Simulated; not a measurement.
# Co2VGa, r2SCAN: a self-consistent calculation at fixed positions

Program: an electronic-structure code (development build), plane waves with its own PAW datasets. The cell is strained, with displaced atoms. It was generated, and needn't be a real material.

## Input

Lengths are in Å, energies in eV and positions fractional. Keys for the starting density, mixing and convergence are left out.

```yaml
crystal:
  lattice:
    - [0.060459, 2.956729, 2.840018]
    - [2.98084, -0.031225, 2.931702]
    - [2.917354, 2.984927, 0.032261]
  atoms:
    - { symbol: Co, position: [0.251749, 0.251617, 0.238104] }
    - { symbol: Co, position: [0.727692, 0.768119, 0.7452] }
    - { symbol: V, position: [0.454475, 0.613319, 0.481093] }
    - { symbol: Ga, position: [0.009255, 0.043141, 0.848928] }
kpoints:
  mp_grid: { grid: [5, 5, 5], shift: [0.5, 0.5, 0.5] }
magnetization:
  spin_polarized: false
scf:
  occupations: { method: fermi_dirac, width: 0.0105 }
  lower_state_search: "off"
hamiltonian:
  pseudopotentials: { kind: paw }
  xc: r2scan
basis:
  ecutwfc: 500
```

## Result

- Free energy: -16969.0342 eV per cell, -4242.2585 eV per atom (its zero depends on the PAW datasets)
- Energy extrapolated to zero smearing: -16969.0331 eV per cell
- Valence electrons: 60
- k-points at the start of the run: 63
- Spin: not polarised

Electrons near each atom are the smooth valence density's integral over a sphere (radii in Å: Co 1.39, V 1.40, Ga 1.40). The spheres may overlap, only waves up to 11 Å⁻¹ are summed, and the values aren't ionic charges.

| Atom | Electrons |
|---|---|
| Co 1 | 17.18 |
| Co 2 | 17.01 |
| V 3 | 12.51 |
| Ga 4 | 12.89 |

Long-wave Fourier components of the smooth valence density, as the integral over the cell of the density times exp(-iG·r), in electrons:

| h k l | d, Å | Re | Im |
|---|---|---|---|
| 0 1 0 | 3.449 | 3.95 | 3.29 |
| 1 1 1 | 3.401 | -0.68 | 8.43 |
| 0 0 1 | 3.348 | -2.73 | 6.81 |
| 1 0 0 | 3.305 | -0.96 | -3.23 |
| 1 0 1 | 2.986 | -11.7 | 7.48 |
| 0 1 1 | 2.917 | -11.2 | 1.29 |
| 1 1 0 | 2.867 | -9.00 | -6.33 |
| 1 2 1 | 2.090 | 29.6 | -2.71 |
| 0 1 -1 | 2.089 | 26.1 | -13.3 |
| 1 -1 0 | 2.087 | 29.6 | 8.92 |
| 1 1 2 | 2.086 | 25.4 | 8.09 |
| 2 1 1 | 2.047 | 31.1 | 5.93 |
| 1 0 -1 | 2.002 | 28.3 | -4.64 |
| 1 -1 1 | 1.808 | -1.48 | 1.05 |

This state isn't known to be the ground state. Spin polarisation was switched off, and a magnetic state may lie much lower.
